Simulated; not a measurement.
# TaV3, r2SCAN +U: a self-consistent calculation at fixed positions

Program: an electronic-structure code (development build), plane waves with its own PAW datasets. The cell is a known structure type with other elements put in, at an estimated volume. It was generated, and needn't be a real material.

## Input

Lengths are in Å, energies in eV and positions fractional. Keys for the starting density, mixing and convergence are left out.

```yaml
crystal:
  lattice:
    - [0.0, 3.747196, 0.0]
    - [3.747196, 0.0, 0.0]
    - [1.873598, 1.873598, -4.1656]
  atoms:
    - { symbol: Ta, position: [0.5, 0.5, 0.0] }
    - { symbol: V, position: [0.0, 0.0, 0.0] }
    - { symbol: V, position: [0.75, 0.25, 0.5] }
    - { symbol: V, position: [0.25, 0.75, 0.5] }
kpoints:
  mp_grid: { grid: [5, 5, 4], shift: [0.5, 0.5, 0.5] }
magnetization:
  spin_polarized: false
scf:
  occupations: { method: gaussian, width: 0.0188 }
  lower_state_search: "off"
hamiltonian:
  pseudopotentials: { kind: paw }
  xc: r2scan
  hubbard:
    projectors: all-electron-ortho-atomic
    sites: [{ species: V, l: d, u_eff: 3.84 }]
basis:
  ecutwfc: 500
```

## Result

- Free energy: -18681.5509 eV per cell, -4670.3877 eV per atom (its zero depends on the PAW datasets)
- Energy extrapolated to zero smearing: -18681.5503 eV per cell
- Valence electrons: 52
- k-points at the start of the run: 30
- Spin: not polarised

Electrons near each atom are the smooth valence density's integral over a sphere (radii in Å: Ta 1.40, V 1.40). The spheres may overlap, only waves up to 11 Å⁻¹ are summed, and the values aren't ionic charges.

| Atom | Electrons |
|---|---|
| Ta 1 | 11.48 |
| V 2 | 12.49 |
| V 3 | 12.43 |
| V 4 | 12.43 |

Eigenvalues of the Hubbard occupation matrices (for one spin):

- V 2 3d: 0.12 0.18 0.46 0.47 0.72
- V 3 3d: 0.22 0.30 0.33 0.48 0.62
- V 4 3d: 0.22 0.30 0.33 0.48 0.62

Long-wave Fourier components of the smooth valence density, as its integral over the cell times exp(-iG·r), in electrons:

| h k l | d, Å | Re | Im |
|---|---|---|---|
| 0 0 1 | 4.166 | -1.16 | 0.00 |
| 0 1 0 | 3.417 | 1.50 | 0.00 |
| 0 1 1 | 3.417 | 1.50 | 0.00 |
| 1 0 0 | 3.417 | 1.50 | 0.00 |
| 1 0 1 | 3.417 | 1.50 | 0.00 |
| 1 1 1 | 2.650 | -1.94 | 0.00 |
| 1 -1 0 | 2.650 | -1.98 | 0.00 |
| 1 1 0 | 2.236 | 23.4 | 0.00 |
| 1 1 2 | 2.236 | 23.4 | 0.00 |
| 1 -1 1 | 2.236 | 23.4 | 0.00 |
| 1 -1 -1 | 2.236 | 23.4 | 0.00 |
| 0 1 2 | 2.231 | 2.23 | 0.00 |
| 0 1 -1 | 2.231 | 2.23 | 0.00 |
| 1 0 2 | 2.231 | 2.23 | 0.00 |

A later search on this cell and these settings reached a lower state, so the state above isn't the ground state.
